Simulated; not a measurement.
# B2Au, PBE: a self-consistent calculation at fixed positions

Program: an electronic-structure code (development build), plane waves with its own PAW datasets. The cell is a known structure type with other elements put in, then strained and with its atoms displaced. It was generated, and needn't be a real material.

## Input

Lengths are in Å, energies in eV and positions fractional. Keys for the starting density, mixing and convergence are left out.

```yaml
crystal:
  lattice:
    - [2.930043, 0.013878, 0.041876]
    - [-1.453002, 2.444281, 0.043655]
    - [0.045226, 0.080552, 3.13238]
  atoms:
    - { symbol: B, position: [0.352851, 0.698504, 0.489588] }
    - { symbol: B, position: [0.586748, 0.210024, 0.529584] }
    - { symbol: Au, position: [0.091007, 0.004594, 0.018918] }
kpoints:
  mp_grid: { grid: [7, 7, 6], shift: [0.5, 0.0, 0.0] }
magnetization:
  spin_polarized: false
scf:
  occupations: { method: gaussian, width: 0.2048 }
  lower_state_search: "off"
hamiltonian:
  pseudopotentials: { kind: paw }
  xc: pbe
basis:
  ecutwfc: 420
```

## Result

- Free energy: -13452.7593 eV per cell, -4484.2531 eV per atom (its zero depends on the PAW datasets)
- Energy extrapolated to zero smearing: -13452.7485 eV per cell
- Valence electrons: 25
- k-points at the start of the run: 148
- Spin: not polarised

Electrons near each atom are the smooth valence density's integral over a sphere (radii in Å: B 1.15, Au 1.40). The spheres may overlap, only waves up to 11 Å⁻¹ are summed, and the values aren't ionic charges.

| Atom | Electrons |
|---|---|
| B 1 | 4.27 |
| B 2 | 4.41 |
| Au 3 | 18.92 |

Long-wave Fourier components of the smooth valence density, as its integral over the cell times exp(-iG·r), in electrons:

| h k l | d, Å | Re | Im |
|---|---|---|---|
| 0 0 1 | 3.128 | 8.84 | -1.23 |
| 1 0 0 | 2.523 | 6.51 | -5.66 |
| 1 -1 0 | 2.504 | 6.84 | -4.92 |
| 0 1 0 | 2.449 | 9.55 | -0.27 |
| 1 0 1 | 2.015 | 6.43 | -4.51 |
| 0 1 1 | 1.979 | 6.83 | -1.02 |
| 1 -1 -1 | 1.957 | 6.91 | -2.87 |
| 1 -1 1 | 1.953 | 6.24 | -4.34 |
| 1 0 -1 | 1.917 | 6.83 | -2.67 |
| 0 1 -1 | 1.881 | 6.08 | 0.47 |
| 0 0 2 | 1.564 | 4.58 | -1.06 |
| 2 -1 0 | 1.464 | 1.73 | -3.12 |
| 1 1 0 | 1.431 | 2.47 | -1.91 |
| 1 -2 0 | 1.421 | 2.54 | -1.45 |

This state isn't known to be the ground state.
